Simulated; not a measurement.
# Al4P3, r2SCAN: a self-consistent calculation at fixed positions

Program: an electronic-structure code (development build), plane waves with its own PAW datasets. The cell is a known structure type with other elements put in, at an estimated volume. It was generated, and needn't be a real material.

## Input

Lengths are in Å, energies in eV and positions fractional. Keys for the starting density, mixing and convergence are left out.

```yaml
crystal:
  lattice:
    - [3.778107, 0.0, 0.0]
    - [-1.889053, 3.271938, 0.0]
    - [-1.889053, 1.090646, 9.45]
  atoms:
    - { symbol: Al, position: [0.128, 0.872, 0.384] }
    - { symbol: Al, position: [0.872, 0.128, 0.616] }
    - { symbol: P, position: [0.217, 0.783, 0.651] }
    - { symbol: P, position: [0.783, 0.217, 0.349] }
    - { symbol: Al, position: [0.293, 0.707, 0.879] }
    - { symbol: Al, position: [0.707, 0.293, 0.121] }
    - { symbol: P, position: [0.0, 0.0, 0.0] }
kpoints:
  mp_grid: { grid: [6, 6, 2], shift: [0.5, 0.5, 0.0] }
magnetization:
  spin_polarized: false
scf:
  occupations: { method: fermi_dirac }
  lower_state_search: "off"
hamiltonian:
  pseudopotentials: { kind: paw }
  xc: r2scan
total_charge: -1
basis:
  ecutwfc: 500
```

## Result

- Free energy: -4428.9099 eV per cell, -632.7014 eV per atom (its zero depends on the PAW datasets)
- Energy extrapolated to zero smearing: -4428.8602 eV per cell
- Valence electrons: 28
- k-points at the start of the run: 24
- Spin: not polarised

Electrons near each atom are the smooth valence density's integral over a sphere (radii in Å: Al 1.40, P 1.39). The spheres may overlap, only waves up to 11 Å⁻¹ are summed, and the values aren't ionic charges.

| Atom | Electrons |
|---|---|
| Al 1 | 2.80 |
| Al 2 | 2.80 |
| P 3 | 5.34 |
| P 4 | 5.34 |
| Al 5 | 2.54 |
| Al 6 | 2.54 |
| P 7 | 4.94 |

Long-wave Fourier components of the smooth valence density, as its integral over the cell times exp(-iG·r), in electrons:

| h k l | d, Å | Re | Im |
|---|---|---|---|
| 0 0 1 | 9.450 | -0.84 | 0.00 |
| 0 0 2 | 4.725 | 1.73 | 0.00 |
| 0 1 0 | 3.250 | 3.60 | 0.00 |
| 1 0 0 | 3.250 | 3.60 | 0.00 |
| 1 -1 -1 | 3.250 | 3.59 | 0.00 |
| 0 1 1 | 3.188 | -2.96 | 0.00 |
| 1 0 -1 | 3.188 | -2.96 | 0.00 |
| 1 -1 0 | 3.188 | -2.93 | 0.00 |
| 0 0 3 | 3.150 | 5.82 | 0.00 |
| 0 1 -1 | 2.971 | 3.79 | 0.00 |
| 1 -1 -2 | 2.971 | 3.76 | 0.00 |
| 1 0 1 | 2.971 | 3.79 | 0.00 |
| 0 1 2 | 2.834 | 3.22 | 0.00 |
| 1 0 -2 | 2.834 | 3.22 | 0.00 |

This state isn't known to be the ground state.
